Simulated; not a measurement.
# Pt2Si2Tm, r2SCAN: a self-consistent calculation at fixed positions

Program: an electronic-structure code (development build), plane waves with its own PAW datasets. The cell matches entry 1538202 of the Crystallography Open Database, at 0.996 times its volume per atom.

## Input

Lengths are in Å, energies in eV and positions fractional. Keys for the starting density, mixing and convergence are left out.

```yaml
crystal:
  lattice:
    - [0.0, 4.114497, 0.0]
    - [4.114497, 0.0, 0.0]
    - [2.057248, 2.057248, -4.923563]
  atoms:
    - { symbol: Pt, position: [0.75, 0.25, 0.5] }
    - { symbol: Pt, position: [0.25, 0.75, 0.5] }
    - { symbol: Si, position: [0.37, 0.37, 0.26] }
    - { symbol: Si, position: [0.63, 0.63, 0.74] }
    - { symbol: Tm, position: [0.0, 0.0, 0.0] }
kpoints:
  mp_grid: { grid: [5, 5, 4], shift: [0.5, 0.5, 0.5] }
magnetization:
  spin_polarized: false
scf:
  occupations: { method: gaussian, width: 0.2677 }
  lower_state_search: "off"
hamiltonian:
  pseudopotentials: { kind: paw }
  xc: r2scan
basis:
  ecutwfc: 500
```

## Result

- Free energy: -39278.6511 eV per cell, -7855.7302 eV per atom (its zero depends on the PAW datasets)
- Energy extrapolated to zero smearing: -39278.4653 eV per cell
- Valence electrons: 67
- k-points at the start of the run: 30
- Spin: not polarised

Electrons near each atom are the smooth valence density's integral over a sphere (radii in Å: Pt 1.40, Si 1.40, Tm 1.40). The spheres may overlap, only waves up to 11 Å⁻¹ are summed, and the values aren't ionic charges.

| Atom | Electrons |
|---|---|
| Pt 1 | 17.46 |
| Pt 2 | 17.46 |
| Si 3 | 4.03 |
| Si 4 | 4.03 |
| Tm 5 | 20.84 |

Long-wave Fourier components of the smooth valence density, as its integral over the cell times exp(-iG·r), in electrons:

| h k l | d, Å | Re | Im |
|---|---|---|---|
| 0 0 1 | 4.924 | -10.4 | 0.00 |
| 0 1 0 | 3.796 | 15.3 | 0.00 |
| 0 1 1 | 3.796 | 15.3 | 0.00 |
| 1 0 0 | 3.796 | 15.3 | 0.00 |
| 1 0 1 | 3.796 | 15.3 | 0.00 |
| 1 1 1 | 2.909 | -3.78 | 0.00 |
| 1 -1 0 | 2.909 | -3.78 | 0.00 |
| 0 1 2 | 2.566 | 15.2 | 0.00 |
| 0 1 -1 | 2.566 | 15.2 | 0.00 |
| 1 0 2 | 2.566 | 15.2 | 0.00 |
| 1 0 -1 | 2.566 | 15.2 | 0.00 |
| 1 1 0 | 2.505 | 31.9 | 0.00 |
| 1 1 2 | 2.505 | 31.9 | 0.00 |
| 1 -1 1 | 2.505 | 31.9 | 0.00 |

This state isn't known to be the ground state.
